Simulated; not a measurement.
# Fe2N4C2, r2SCAN: a self-consistent calculation at fixed positions

Program: an electronic-structure code (development build), plane waves with its own PAW datasets. The cell is disordered. It was generated, and needn't be a real material.

## Input

Lengths are in Å, energies in eV and positions fractional. Keys for the starting density, mixing and convergence are left out.

```yaml
crystal:
  lattice:
    - [5.04343, -0.143184, -0.100131]
    - [0.333675, 4.039091, -0.098381]
    - [-0.358072, 0.163414, 4.708038]
  atoms:
    - { symbol: Fe, position: [0.554887, 0.146108, 0.036553] }
    - { symbol: Fe, position: [0.973476, 0.203259, 0.581847] }
    - { symbol: "N", position: [0.348569, 0.810774, 0.499139] }
    - { symbol: "N", position: [0.035477, 0.835156, 0.178113] }
    - { symbol: "N", position: [0.822473, 0.711674, 0.814472] }
    - { symbol: "N", position: [0.681822, 0.635931, 0.315176] }
    - { symbol: C, position: [0.453567, 0.312806, 0.525417] }
    - { symbol: C, position: [0.084329, 0.341015, 0.092765] }
kpoints:
  mp_grid: { grid: [4, 5, 4], shift: [0.5, 0.0, 0.5] }
magnetization:
  spin_polarized: false
scf:
  occupations: { method: cold, width: 0.026 }
  lower_state_search: "off"
hamiltonian:
  pseudopotentials: { kind: paw }
  xc: r2scan
basis:
  ecutwfc: 500
```

## Result

- Free energy: -10986.1304 eV per cell, -1373.2663 eV per atom (its zero depends on the PAW datasets)
- Energy extrapolated to zero smearing: -10986.1302 eV per cell
- Valence electrons: 60
- k-points at the start of the run: 40
- Spin: not polarised

Electrons near each atom are the smooth valence density's integral over a sphere (radii in Å: Fe 1.40, N 1.02, C 1.06). The spheres may overlap, only waves up to 11 Å⁻¹ are summed, and the values aren't ionic charges.

| Atom | Electrons |
|---|---|
| Fe 1 | 14.92 |
| Fe 2 | 14.99 |
| N 3 | 4.28 |
| N 4 | 4.32 |
| N 5 | 4.28 |
| N 6 | 4.29 |
| C 7 | 3.12 |
| C 8 | 3.10 |

Long-wave Fourier components of the smooth valence density, as the integral over the cell of the density times exp(-iG·r), in electrons:

| h k l | d, Å | Re | Im |
|---|---|---|---|
| 1 0 0 | 5.015 | 2.10 | 7.74 |
| 0 0 1 | 4.702 | -1.42 | -1.29 |
| 0 1 0 | 4.048 | 8.92 | -14.0 |
| 1 0 -1 | 3.609 | -11.4 | -2.23 |
| 1 0 1 | 3.276 | -13.8 | 10.8 |
| 1 1 0 | 3.238 | -0.76 | -0.79 |
| 0 1 1 | 3.082 | 8.23 | -0.11 |
| 1 -1 0 | 3.068 | -3.35 | 0.27 |
| 0 1 -1 | 3.054 | -0.72 | -0.71 |
| 1 1 -1 | 2.738 | -15.3 | 19.7 |
| 1 -1 -1 | 2.651 | -1.21 | -15.6 |
| 1 1 1 | 2.601 | -4.78 | 20.4 |
| 2 0 0 | 2.508 | 17.6 | -2.24 |
| 1 -1 1 | 2.495 | -14.1 | -11.9 |

This state isn't known to be the ground state. Spin polarisation was switched off, and a magnetic state may lie much lower.
